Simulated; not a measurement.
# I2Ag2O8H2, a composed functional: a self-consistent calculation at fixed positions

Program: an electronic-structure code (development build), plane waves with its own PAW datasets. The cell is a known structure type with other elements put in, at an estimated volume. It was generated, and needn't be a real material.

## Input

Lengths are in Å, energies in eV and positions fractional. Keys for the starting density, mixing and convergence are left out.

```yaml
crystal:
  lattice:
    - [4.700953, 0.0, 0.0]
    - [2.350477, -5.648743, 0.0]
    - [0.002111, 0.0, -6.363631]
  atoms:
    - { symbol: I, position: [0.77094, 0.38992, 0.6449] }
    - { symbol: I, position: [0.16086, 0.61008, 0.1449] }
    - { symbol: Ag, position: [0.4641, 0.0024, 0.8962] }
    - { symbol: Ag, position: [0.4665, 0.9976, 0.3962] }
    - { symbol: O, position: [0.7014, 0.1132, 0.6455] }
    - { symbol: O, position: [0.8146, 0.8868, 0.1455] }
    - { symbol: O, position: [0.0416, 0.3128, 0.4301] }
    - { symbol: O, position: [0.3544, 0.6872, 0.9301] }
    - { symbol: O, position: [0.5753, 0.3174, 0.4285] }
    - { symbol: O, position: [0.8927, 0.6826, 0.9285] }
    - { symbol: O, position: [0.2081, 0.1758, 0.1468] }
    - { symbol: O, position: [0.3839, 0.8242, 0.6468] }
    - { symbol: H, position: [0.035, 0.33, 0.14] }
    - { symbol: H, position: [0.365, 0.67, 0.64] }
kpoints:
  mp_grid: { grid: [4, 3, 3], shift: [0.0, 0.5, 0.5] }
magnetization:
  spin_polarized: false
scf:
  occupations: { method: methfessel_paxton, width: 0.1159 }
  lower_state_search: "off"
hamiltonian:
  pseudopotentials: { kind: paw }
  xc: { exchange: rpbe, correlation: lda }
basis:
  ecutwfc: 420
```

## Result

- Free energy: -35086.3691 eV per cell, -2506.1692 eV per atom (its zero depends on the PAW datasets)
- Energy extrapolated to zero smearing: -35086.3681 eV per cell
- Valence electrons: 122
- k-points at the start of the run: 19
- Spin: not polarised

Electrons near each atom are the smooth valence density's integral over a sphere (radii in Å: I 1.40, Ag 1.40, O 0.95, H 0.66). The spheres may overlap, only waves up to 11 Å⁻¹ are summed, and the values aren't ionic charges.

| Atom | Electrons |
|---|---|
| I 1 | 16.16 |
| I 2 | 16.16 |
| Ag 3 | 18.38 |
| Ag 4 | 18.38 |
| O 5 | 5.76 |
| O 6 | 5.76 |
| O 7 | 5.81 |
| O 8 | 5.81 |
| O 9 | 5.80 |
| O 10 | 5.80 |
| O 11 | 5.89 |
| O 12 | 5.89 |
| H 13 | 1.08 |
| H 14 | 1.07 |

Long-wave Fourier components of the smooth valence density, as its integral over the cell times exp(-iG·r), in electrons:

| h k l | d, Å | Re | Im |
|---|---|---|---|
| 0 1 0 | 5.649 | 15.5 | 0.00 |
| 1 0 0 | 4.340 | -22.1 | -4.20 |
| 1 1 0 | 4.340 | -22.1 | -4.20 |
| 0 1 1 | 4.224 | 1.49 | 24.3 |
| 0 1 -1 | 4.224 | -1.49 | 24.3 |
| 1 0 1 | 3.586 | -7.70 | -25.9 |
| 1 1 1 | 3.586 | 7.70 | 25.9 |
| 1 0 -1 | 3.585 | 25.4 | -4.60 |
| 1 1 -1 | 3.585 | -25.4 | 4.59 |
| 0 0 2 | 3.182 | 8.35 | 0.80 |
| 1 2 0 | 2.939 | -42.3 | -3.36 |
| 1 -1 0 | 2.939 | -42.3 | -3.36 |
| 0 2 0 | 2.824 | 11.6 | 0.00 |
| 0 1 2 | 2.772 | 2.96 | 22.1 |

This state isn't known to be the ground state.
